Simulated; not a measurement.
# Ni12Si4, r2SCAN +U: a self-consistent calculation at fixed positions

Program: an electronic-structure code (development build), plane waves with its own PAW datasets. The cell is a known structure type with other elements put in, at an estimated volume. It was generated, and needn't be a real material.

## Input

Lengths are in Å, energies in eV and positions fractional. Keys for the starting density, mixing and convergence are left out.

```yaml
crystal:
  lattice:
    - [5.680206, 0.0, 0.0]
    - [0.0, 7.197858, 0.0]
    - [0.0, 0.0, 4.777252]
  atoms:
    - { symbol: Ni, position: [0.17986, 0.0615, 0.15443] }
    - { symbol: Ni, position: [0.32014, 0.9385, 0.65443] }
    - { symbol: Ni, position: [0.67986, 0.4385, 0.34557] }
    - { symbol: Ni, position: [0.82014, 0.5615, 0.84557] }
    - { symbol: Ni, position: [0.82014, 0.9385, 0.84557] }
    - { symbol: Ni, position: [0.67986, 0.0615, 0.34557] }
    - { symbol: Ni, position: [0.32014, 0.5615, 0.65443] }
    - { symbol: Ni, position: [0.17986, 0.4385, 0.15443] }
    - { symbol: Ni, position: [0.02798, 0.25, 0.63106] }
    - { symbol: Ni, position: [0.47202, 0.75, 0.13106] }
    - { symbol: Ni, position: [0.52798, 0.25, 0.86894] }
    - { symbol: Ni, position: [0.97202, 0.75, 0.36894] }
    - { symbol: Si, position: [0.38224, 0.25, 0.438] }
    - { symbol: Si, position: [0.11776, 0.75, 0.938] }
    - { symbol: Si, position: [0.88224, 0.25, 0.062] }
    - { symbol: Si, position: [0.61776, 0.75, 0.562] }
kpoints:
  mp_grid: { grid: [3, 3, 4], shift: [0.0, 0.0, 0.5] }
magnetization:
  spin_polarized: false
scf:
  occupations: { method: methfessel_paxton, width: 0.1352 }
  lower_state_search: "off"
hamiltonian:
  pseudopotentials: { kind: paw }
  xc: r2scan
  hubbard:
    projectors: all-electron-ortho-atomic
    sites: [{ species: Ni, l: d, u_eff: 5.98 }]
basis:
  ecutwfc: 500
```

## Result

- Free energy: -72671.3805 eV per cell, -4541.9613 eV per atom (its zero depends on the PAW datasets)
- Energy extrapolated to zero smearing: -72671.3806 eV per cell
- Valence electrons: 232
- k-points at the start of the run: 8
- Spin: not polarised

Electrons near each atom are the smooth valence density's integral over a sphere (radii in Å: Ni 1.38, Si 1.40). The spheres may overlap, only waves up to 11 Å⁻¹ are summed, and the values aren't ionic charges.

| Atom | Electrons |
|---|---|
| Ni 1 | 17.91 |
| Ni 2 | 17.91 |
| Ni 3 | 17.91 |
| Ni 4 | 17.91 |
| Ni 5 | 17.91 |
| Ni 6 | 17.91 |
| Ni 7 | 17.91 |
| Ni 8 | 17.91 |
| Ni 9 | 17.76 |
| Ni 10 | 17.76 |
| Ni 11 | 17.76 |
| Ni 12 | 17.76 |
| Si 13 | 4.13 |
| Si 14 | 4.13 |
| Si 15 | 4.13 |
| Si 16 | 4.13 |

Eigenvalues of the Hubbard occupation matrices (for one spin):

- Ni 1 3d: 0.87 0.90 0.92 0.93 0.94
- Ni 2 3d: 0.87 0.90 0.92 0.93 0.94
- Ni 3 3d: 0.87 0.90 0.92 0.93 0.94
- Ni 4 3d: 0.87 0.90 0.92 0.93 0.94
- Ni 5 3d: 0.87 0.90 0.92 0.93 0.94
- Ni 6 3d: 0.87 0.90 0.92 0.93 0.94
- Ni 7 3d: 0.87 0.90 0.92 0.93 0.94
- Ni 8 3d: 0.87 0.90 0.92 0.93 0.94
- Ni 9 3d: 0.87 0.89 0.91 0.94 0.95
- Ni 10 3d: 0.87 0.89 0.91 0.94 0.95
- Ni 11 3d: 0.87 0.89 0.91 0.94 0.95
- Ni 12 3d: 0.87 0.89 0.91 0.94 0.95

Long-wave Fourier components of the smooth valence density, as its integral over the cell times exp(-iG·r), in electrons:

| h k l | d, Å | Re | Im |
|---|---|---|---|
| 0 1 1 | 3.980 | 3.92 | 0.00 |
| 0 1 -1 | 3.980 | -3.92 | 0.00 |
| 1 0 1 | 3.656 | -6.58 | 0.00 |
| 1 0 -1 | 3.656 | -6.58 | 0.00 |
| 0 2 0 | 3.599 | 19.1 | 0.00 |
| 1 1 1 | 3.260 | -12.0 | 0.00 |
| 1 1 -1 | 3.260 | -12.0 | 0.00 |
| 1 -1 1 | 3.260 | 12.0 | 0.00 |
| 1 -1 -1 | 3.260 | 12.0 | 0.00 |
| 2 0 0 | 2.840 | -17.4 | 0.00 |
| 2 1 0 | 2.642 | -45.2 | 0.00 |
| 2 -1 0 | 2.642 | 45.2 | 0.00 |
| 1 2 1 | 2.565 | 49.5 | 0.00 |
| 1 2 -1 | 2.565 | 49.5 | 0.00 |

This state isn't known to be the ground state.
